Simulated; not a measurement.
# Pd2Cl4, r2SCAN with spin-orbit coupling: a self-consistent calculation at fixed positions

Program: an electronic-structure code (development build), plane waves with its own PAW datasets. The cell matches entry 1010447 of the Crystallography Open Database, at 1.009 times its volume per atom.

## Input

Lengths are in Å, energies in eV and positions fractional. Keys for the starting density, mixing and convergence are left out.

```yaml
crystal:
  lattice:
    - [3.821316, 0.0, 0.0]
    - [0.0, 3.34992, 0.0]
    - [0.0, 0.0, 11.032672]
  atoms:
    - { symbol: Pd, position: [0.0, 0.5, 0.0], spin: 1, spin_axis: [0.0, 0.0, 1.0] }
    - { symbol: Pd, position: [0.5, 0.0, 0.5], spin: 1, spin_axis: [0.0, 0.0, 1.0] }
    - { symbol: Cl, position: [0.173, 0.0, 0.132] }
    - { symbol: Cl, position: [0.327, 0.5, 0.632] }
    - { symbol: Cl, position: [0.673, 0.5, 0.368] }
    - { symbol: Cl, position: [0.827, 0.0, 0.868] }
kpoints:
  mp_grid: { grid: [5, 5, 2], shift: [0.0, 0.5, 0.5] }
magnetization:
  noncollinear: true
  spin_orbit: true
scf:
  occupations: { method: fermi_dirac }
hamiltonian:
  pseudopotentials: { kind: paw_fr }
  xc: r2scan
basis:
  ecutwfc: 500
```

## Result

- Free energy: -18293.4252 eV per cell, -3048.9042 eV per atom (its zero depends on the PAW datasets)
- Energy extrapolated to zero smearing: -18293.4240 eV per cell
- Valence electrons: 64
- k-points at the start of the run: 9
- Spin: spinor wavefunctions, with every site's spin moment under 0.01 μB

Electrons near each atom are the smooth valence density's integral over a sphere (radii in Å: Pd 1.40, Cl 1.28). The spheres may overlap, only waves up to 11 Å⁻¹ are summed, and the values aren't ionic charges.

| Atom | Electrons |
|---|---|
| Pd 1 | 17.37 |
| Pd 2 | 17.37 |
| Cl 3 | 6.26 |
| Cl 4 | 6.26 |
| Cl 5 | 6.26 |
| Cl 6 | 6.26 |

Long-wave Fourier components of the smooth valence density, as its integral over the cell times exp(-iG·r), in electrons:

| h k l | d, Å | Re | Im |
|---|---|---|---|
| 0 0 2 | 5.516 | 29.1 | 0.00 |
| 1 0 1 | 3.611 | 31.4 | 0.00 |
| 1 0 -1 | 3.611 | 31.4 | 0.00 |
| 0 1 1 | 3.205 | -14.1 | 0.00 |
| 0 1 -1 | 3.205 | -14.1 | 0.00 |
| 1 0 2 | 3.141 | -12.7 | 0.00 |
| 1 0 -2 | 3.141 | 12.7 | 0.00 |
| 0 0 4 | 2.758 | 9.68 | 0.00 |
| 1 0 3 | 2.650 | 16.6 | 0.00 |
| 1 0 -3 | 2.650 | 16.6 | 0.00 |
| 1 1 0 | 2.519 | -15.1 | 0.00 |
| 1 -1 0 | 2.519 | -15.1 | 0.00 |
| 0 1 3 | 2.477 | -27.6 | 0.00 |
| 0 1 -3 | 2.477 | -27.6 | 0.00 |

This state isn't known to be the ground state.
